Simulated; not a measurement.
# TlClO4, RPBE with spin-orbit coupling: a self-consistent calculation at fixed positions

Program: an electronic-structure code (development build), plane waves with its own PAW datasets. The cell is strained, with displaced atoms. It was generated, and needn't be a real material.

## Input

Lengths are in Å, energies in eV and positions fractional. Keys for the starting density, mixing and convergence are left out.

```yaml
crystal:
  lattice:
    - [0.007137, 3.857209, 3.795981]
    - [3.764825, 0.052695, 3.750423]
    - [3.792069, 3.838896, 0.025451]
  atoms:
    - { symbol: Tl, position: [0.519238, 0.482995, 0.500458] }
    - { symbol: Cl, position: [0.985632, 0.998066, 0.008222] }
    - { symbol: O, position: [0.134109, 0.129852, 0.105189] }
    - { symbol: O, position: [0.632751, 0.126287, 0.125746] }
    - { symbol: O, position: [0.123673, 0.146309, 0.610111] }
    - { symbol: O, position: [0.134222, 0.604298, 0.124437] }
kpoints:
  mp_grid: { grid: [4, 4, 4], shift: [0.5, 0.0, 0.5] }
magnetization:
  noncollinear: true
  spin_orbit: true
scf:
  occupations: { method: fermi_dirac }
hamiltonian:
  pseudopotentials: { kind: paw_fr }
  xc: rpbe
basis:
  ecutwfc: 420
```

## Result

- Free energy: -14844.0283 eV per cell, -2474.0047 eV per atom (its zero depends on the PAW datasets)
- Energy extrapolated to zero smearing: -14844.0282 eV per cell
- Valence electrons: 44
- k-points at the start of the run: 32
- Spin: spinor wavefunctions, with every site's spin moment under 0.01 μB

Electrons near each atom are the smooth valence density's integral over a sphere (radii in Å: Tl 1.40, Cl 1.28, O 0.95). The spheres may overlap, only waves up to 11 Å⁻¹ are summed, and the values aren't ionic charges.

| Atom | Electrons |
|---|---|
| Tl 1 | 11.09 |
| Cl 2 | 7.79 |
| O 3 | 5.56 |
| O 4 | 5.70 |
| O 5 | 5.49 |
| O 6 | 5.51 |

Long-wave Fourier components of the smooth valence density, as its integral over the cell times exp(-iG·r), in electrons:

| h k l | d, Å | Re | Im |
|---|---|---|---|
| 1 1 1 | 4.403 | 2.79 | 7.53 |
| 1 0 0 | 4.393 | 2.53 | -6.12 |
| 0 0 1 | 4.364 | 2.67 | -7.40 |
| 0 1 0 | 4.323 | 1.56 | -9.37 |
| 1 0 1 | 3.821 | 12.4 | -0.91 |
| 0 1 1 | 3.775 | 12.5 | 0.74 |
| 1 1 0 | 3.760 | 11.4 | 0.22 |
| 2 1 1 | 2.705 | 8.48 | 0.04 |
| 1 1 2 | 2.698 | 8.61 | -0.97 |
| 1 -1 0 | 2.673 | 8.26 | 0.20 |
| 1 0 -1 | 2.671 | 8.28 | -0.80 |
| 1 2 1 | 2.657 | 8.34 | -1.06 |
| 0 1 -1 | 2.655 | 8.38 | 0.62 |
| 2 1 2 | 2.315 | -8.12 | 5.84 |

This state isn't known to be the ground state.
